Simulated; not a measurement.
# Co2Sc4, PBE: a self-consistent calculation at fixed positions

Program: an electronic-structure code (development build), plane waves with its own PAW datasets. The cell matches entry 1524513 of the Crystallography Open Database, at 1.032 times its volume per atom.

## Input

Lengths are in Å, energies in eV and positions fractional. Keys for the starting density, mixing and convergence are left out.

```yaml
crystal:
  lattice:
    - [-3.222193, 3.222193, 2.838683]
    - [3.222193, -3.222193, 2.838683]
    - [3.222193, 3.222193, -2.838683]
  atoms:
    - { symbol: Co, position: [0.25, 0.25, 0.0] }
    - { symbol: Co, position: [0.75, 0.75, 0.0] }
    - { symbol: Sc, position: [0.6744, 0.1744, 0.8488] }
    - { symbol: Sc, position: [0.1744, 0.3256, 0.5] }
    - { symbol: Sc, position: [0.3256, 0.8256, 0.1512] }
    - { symbol: Sc, position: [0.8256, 0.6744, 0.5] }
kpoints:
  mp_grid: { grid: [4, 4, 4], shift: [0.5, 0.5, 0.5] }
magnetization:
  spin_polarized: false
scf:
  occupations: { method: fermi_dirac, width: 0.1017 }
  lower_state_search: "off"
hamiltonian:
  pseudopotentials: { kind: paw }
  xc: pbe
basis:
  ecutwfc: 420
```

## Result

- Free energy: -18797.0951 eV per cell, -3132.8492 eV per atom (its zero depends on the PAW datasets)
- Energy extrapolated to zero smearing: -18796.9718 eV per cell
- Valence electrons: 78
- k-points at the start of the run: 11
- Spin: not polarised

Electrons near each atom are the smooth valence density's integral over a sphere (radii in Å: Co 1.39, Sc 1.40). The spheres may overlap, only waves up to 11 Å⁻¹ are summed, and the values aren't ionic charges.

| Atom | Electrons |
|---|---|
| Co 1 | 16.62 |
| Co 2 | 16.62 |
| Sc 3 | 9.53 |
| Sc 4 | 9.53 |
| Sc 5 | 9.53 |
| Sc 6 | 9.53 |

Long-wave Fourier components of the smooth valence density, as its integral over the cell times exp(-iG·r), in electrons:

| h k l | d, Å | Re | Im |
|---|---|---|---|
| 0 0 1 | 4.557 | 22.7 | 0.00 |
| 1 -1 0 | 4.557 | 22.7 | 0.00 |
| 1 -1 1 | 3.222 | 10.6 | 0.00 |
| 1 -1 -1 | 3.222 | 10.6 | 0.00 |
| 1 1 -1 | 2.839 | -0.57 | 0.00 |
| 0 1 1 | 2.570 | 15.8 | 0.00 |
| 0 1 -2 | 2.570 | -15.8 | 0.00 |
| 1 0 1 | 2.570 | -15.8 | 0.00 |
| 1 0 -2 | 2.570 | 15.8 | 0.00 |
| 1 -2 0 | 2.570 | -15.8 | 0.00 |
| 1 -2 1 | 2.570 | 15.8 | 0.00 |
| 2 -1 0 | 2.570 | 15.8 | 0.00 |
| 2 -1 -1 | 2.570 | -15.8 | 0.00 |
| 0 2 -1 | 2.409 | -26.2 | 0.00 |

This state isn't known to be the ground state.
